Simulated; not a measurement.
# TlS2Ir2, PBE: a self-consistent calculation at fixed positions

Program: an electronic-structure code (development build), plane waves with its own PAW datasets. The cell is a known structure type with other elements put in, then strained and with its atoms displaced. It was generated, and needn't be a real material.

## Input

Lengths are in Å, energies in eV and positions fractional. Keys for the starting density, mixing and convergence are left out.

```yaml
crystal:
  lattice:
    - [0.004312, 3.818399, 0.009261]
    - [3.850089, 0.004312, -0.001494]
    - [1.92982, 1.895112, -6.761446]
  atoms:
    - { symbol: Tl, position: [0.031541, 0.988268, 0.981618] }
    - { symbol: S, position: [0.348906, 0.332432, 0.290294] }
    - { symbol: S, position: [0.626822, 0.67271, 0.731045] }
    - { symbol: Ir, position: [0.736122, 0.211214, 0.471071] }
    - { symbol: Ir, position: [0.285247, 0.733357, 0.502785] }
kpoints:
  mp_grid: { grid: [5, 5, 3], shift: [0.0, 0.5, 0.0] }
magnetization:
  spin_polarized: false
scf:
  occupations: { method: fermi_dirac }
  lower_state_search: "off"
hamiltonian:
  pseudopotentials: { kind: paw }
  xc: pbe
basis:
  ecutwfc: 420
```

## Result

- Free energy: -37117.9548 eV per cell, -7423.5910 eV per atom (its zero depends on the PAW datasets)
- Energy extrapolated to zero smearing: -37117.8987 eV per cell
- Valence electrons: 59
- k-points at the start of the run: 38
- Spin: not polarised

Electrons near each atom are the smooth valence density's integral over a sphere (radii in Å: Tl 1.40, S 1.32, Ir 1.40). The spheres may overlap, only waves up to 11 Å⁻¹ are summed, and the values aren't ionic charges.

| Atom | Electrons |
|---|---|
| Tl 1 | 11.16 |
| S 2 | 5.77 |
| S 3 | 5.47 |
| Ir 4 | 16.37 |
| Ir 5 | 16.23 |

Long-wave Fourier components of the smooth valence density, as its integral over the cell times exp(-iG·r), in electrons:

| h k l | d, Å | Re | Im |
|---|---|---|---|
| 0 0 1 | 6.765 | -20.8 | -1.05 |
| 0 1 1 | 3.704 | -0.93 | 0.96 |
| 0 1 0 | 3.702 | 6.66 | 0.97 |
| 1 0 0 | 3.679 | 0.10 | -1.65 |
| 1 0 1 | 3.670 | 9.88 | -0.70 |
| 0 0 2 | 3.383 | 23.1 | 6.12 |
| 0 1 2 | 2.929 | 14.9 | 3.21 |
| 0 1 -1 | 2.927 | 11.9 | 0.03 |
| 1 0 -1 | 2.921 | 11.6 | -1.62 |
| 1 0 2 | 2.907 | 4.13 | -0.73 |
| 1 1 1 | 2.714 | -6.27 | -3.27 |
| 1 -1 0 | 2.708 | -7.21 | 2.99 |
| 1 1 0 | 2.522 | 20.1 | 0.93 |
| 1 -1 -1 | 2.518 | 20.7 | -7.25 |

This state isn't known to be the ground state.
